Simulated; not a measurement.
# Pb4O12Rb8, LDA: a self-consistent calculation at fixed positions

Program: an electronic-structure code (development build), plane waves with its own PAW datasets. The cell is disordered. It was generated, and needn't be a real material.

## Input

Lengths are in Å, energies in eV and positions fractional. Keys for the starting density, mixing and convergence are left out.

```yaml
crystal:
  lattice:
    - [8.834043, -0.990843, -0.121819]
    - [0.157166, 7.437531, 1.080726]
    - [-1.677442, 0.145502, 7.675803]
  atoms:
    - { symbol: Pb, position: [0.364455, 0.683071, 0.315975] }
    - { symbol: Pb, position: [0.727092, 0.8085, 0.715672] }
    - { symbol: Pb, position: [0.680909, 0.293496, 0.006689] }
    - { symbol: Pb, position: [0.546522, 0.398635, 0.383272] }
    - { symbol: O, position: [0.323238, 0.556502, 0.594594] }
    - { symbol: O, position: [0.803008, 0.035639, 0.095109] }
    - { symbol: O, position: [0.652952, 0.005476, 0.909128] }
    - { symbol: O, position: [0.595418, 0.215477, 0.641924] }
    - { symbol: O, position: [0.416687, 0.34385, 0.602506] }
    - { symbol: O, position: [0.927315, 0.242463, 0.140331] }
    - { symbol: O, position: [0.935872, 0.917211, 0.450083] }
    - { symbol: O, position: [0.796997, 0.335707, 0.446381] }
    - { symbol: O, position: [0.561202, 0.629666, 0.549022] }
    - { symbol: O, position: [0.366536, 0.895272, 0.080088] }
    - { symbol: O, position: [0.986718, 0.849503, 0.791277] }
    - { symbol: O, position: [0.872555, 0.773848, 0.990851] }
    - { symbol: Rb, position: [0.358811, 0.907689, 0.624758] }
    - { symbol: Rb, position: [0.100501, 0.955538, 0.19617] }
    - { symbol: Rb, position: [0.564527, 0.667792, 0.033938] }
    - { symbol: Rb, position: [0.318308, 0.227357, 0.902797] }
    - { symbol: Rb, position: [0.899533, 0.185532, 0.78224] }
    - { symbol: Rb, position: [0.097153, 0.552879, 0.005694] }
    - { symbol: Rb, position: [0.619553, 0.009007, 0.327596] }
    - { symbol: Rb, position: [0.113981, 0.318317, 0.445379] }
kpoints:
  mp_grid: { grid: [2, 3, 3], shift: [0.5, 0.5, 0.0] }
magnetization:
  spin_polarized: false
scf:
  occupations: { method: fermi_dirac }
  lower_state_search: "off"
hamiltonian:
  pseudopotentials: { kind: paw }
  xc: lda
basis:
  ecutwfc: 420
```

## Result

- Free energy: -78414.8905 eV per cell, -3267.2871 eV per atom (its zero depends on the PAW datasets)
- Energy extrapolated to zero smearing: -78414.6734 eV per cell
- Valence electrons: 200
- k-points at the start of the run: 9
- Spin: not polarised

Electrons near each atom are the smooth valence density's integral over a sphere (radii in Å: Pb 1.40, O 0.95, Rb 1.40). The spheres may overlap, only waves up to 11 Å⁻¹ are summed, and the values aren't ionic charges.

| Atom | Electrons |
|---|---|
| Pb 1 | 12.23 |
| Pb 2 | 12.08 |
| Pb 3 | 12.04 |
| Pb 4 | 12.21 |
| O 5 | 5.43 |
| O 6 | 5.39 |
| O 7 | 5.44 |
| O 8 | 5.42 |
| O 9 | 5.42 |
| O 10 | 5.46 |
| O 11 | 5.28 |
| O 12 | 5.42 |
| O 13 | 5.54 |
| O 14 | 5.51 |
| O 15 | 5.36 |
| O 16 | 5.41 |
| Rb 17 | 7.48 |
| Rb 18 | 7.53 |
| Rb 19 | 7.55 |
| Rb 20 | 7.49 |
| Rb 21 | 7.55 |
| Rb 22 | 7.50 |
| Rb 23 | 7.55 |
| Rb 24 | 7.50 |

Long-wave Fourier components of the smooth valence density, as its integral over the cell times exp(-iG·r), in electrons:

| h k l | d, Å | Re | Im |
|---|---|---|---|
| 1 0 0 | 8.642 | -24.6 | 22.3 |
| 0 0 1 | 7.579 | 0.67 | -1.54 |
| 0 1 0 | 7.415 | 8.86 | -2.40 |
| 1 0 -1 | 6.432 | 29.4 | 12.0 |
| 1 -1 0 | 5.798 | 4.99 | 18.3 |
| 0 1 1 | 5.707 | 15.1 | 8.30 |
| 1 1 0 | 5.471 | 29.9 | 12.8 |
| 1 -1 -1 | 5.297 | -18.9 | -18.2 |
| 1 0 1 | 5.169 | 8.39 | 13.4 |
| 0 1 -1 | 4.969 | 18.5 | -4.34 |
| 1 1 -1 | 4.513 | 4.35 | 26.6 |
| 1 1 1 | 4.363 | -25.1 | -21.3 |
| 2 0 0 | 4.321 | 3.35 | 3.70 |
| 2 0 -1 | 4.162 | -5.37 | 5.78 |

This state isn't known to be the ground state.
